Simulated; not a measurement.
# Pr2Se6Yb2, PBE: a self-consistent calculation at fixed positions

Program: an electronic-structure code (development build), plane waves with its own PAW datasets. The cell is a known structure type with other elements put in, then strained and with its atoms displaced. It was generated, and needn't be a real material.

## Input

Lengths are in Å, energies in eV and positions fractional. Keys for the starting density, mixing and convergence are left out.

```yaml
crystal:
  lattice:
    - [4.006974, -0.120216, -0.010191]
    - [2.200523, -6.681919, -0.157276]
    - [0.025259, -0.230139, -10.057232]
  atoms:
    - { symbol: Pr, position: [0.740416, 0.50354, 0.752826] }
    - { symbol: Pr, position: [0.259396, 0.500358, 0.251996] }
    - { symbol: Se, position: [0.352181, 0.291489, 0.931636] }
    - { symbol: Se, position: [0.643919, 0.710927, 0.432306] }
    - { symbol: Se, position: [0.639492, 0.714571, 0.058459] }
    - { symbol: Se, position: [0.336127, 0.284747, 0.56361] }
    - { symbol: Se, position: [0.093181, 0.83036, 0.748051] }
    - { symbol: Se, position: [0.905786, 0.180353, 0.254077] }
    - { symbol: Yb, position: [0.991605, 0.996333, 0.000723] }
    - { symbol: Yb, position: [0.008973, 0.999166, 0.499061] }
kpoints:
  mp_grid: { grid: [5, 3, 2], shift: [0.0, 0.5, 0.5] }
magnetization:
  spin_polarized: false
scf:
  occupations: { method: fermi_dirac }
  lower_state_search: "off"
hamiltonian:
  pseudopotentials: { kind: paw }
  xc: pbe
total_charge: 1
basis:
  ecutwfc: 420
```

## Result

- Free energy: -74299.7136 eV per cell, -7429.9714 eV per atom (its zero depends on the PAW datasets)
- Energy extrapolated to zero smearing: -74299.1930 eV per cell
- Valence electrons: 169
- k-points at the start of the run: 15
- Spin: not polarised

Electrons near each atom are the smooth valence density's integral over a sphere (radii in Å: Pr 1.40, Se 1.40, Yb 1.40). The spheres may overlap, only waves up to 11 Å⁻¹ are summed, and the values aren't ionic charges.

| Atom | Electrons |
|---|---|
| Pr 1 | 10.26 |
| Pr 2 | 10.27 |
| Se 3 | 15.00 |
| Se 4 | 14.97 |
| Se 5 | 15.02 |
| Se 6 | 14.96 |
| Se 7 | 15.07 |
| Se 8 | 15.07 |
| Yb 9 | 21.98 |
| Yb 10 | 22.02 |

Long-wave Fourier components of the smooth valence density, as its integral over the cell times exp(-iG·r), in electrons:

| h k l | d, Å | Re | Im |
|---|---|---|---|
| 0 0 1 | 10.049 | -0.37 | 0.29 |
| 0 1 0 | 6.608 | 22.0 | 0.46 |
| 0 1 1 | 5.641 | -4.34 | 1.72 |
| 0 1 -1 | 5.409 | 3.15 | 0.76 |
| 0 0 2 | 5.025 | 32.8 | 2.67 |
| 0 1 2 | 4.091 | 34.0 | 0.13 |
| 0 1 -2 | 3.914 | 32.5 | 2.62 |
| 1 1 0 | 3.895 | 27.6 | -1.64 |
| 1 0 0 | 3.768 | 26.9 | -1.29 |
| 1 1 1 | 3.652 | -12.0 | 2.07 |
| 1 1 -1 | 3.612 | 13.5 | 3.72 |
| 1 0 -1 | 3.540 | -16.8 | 2.55 |
| 1 0 1 | 3.517 | 13.5 | 3.11 |
| 0 0 3 | 3.350 | 2.15 | -0.07 |

This state isn't known to be the ground state.
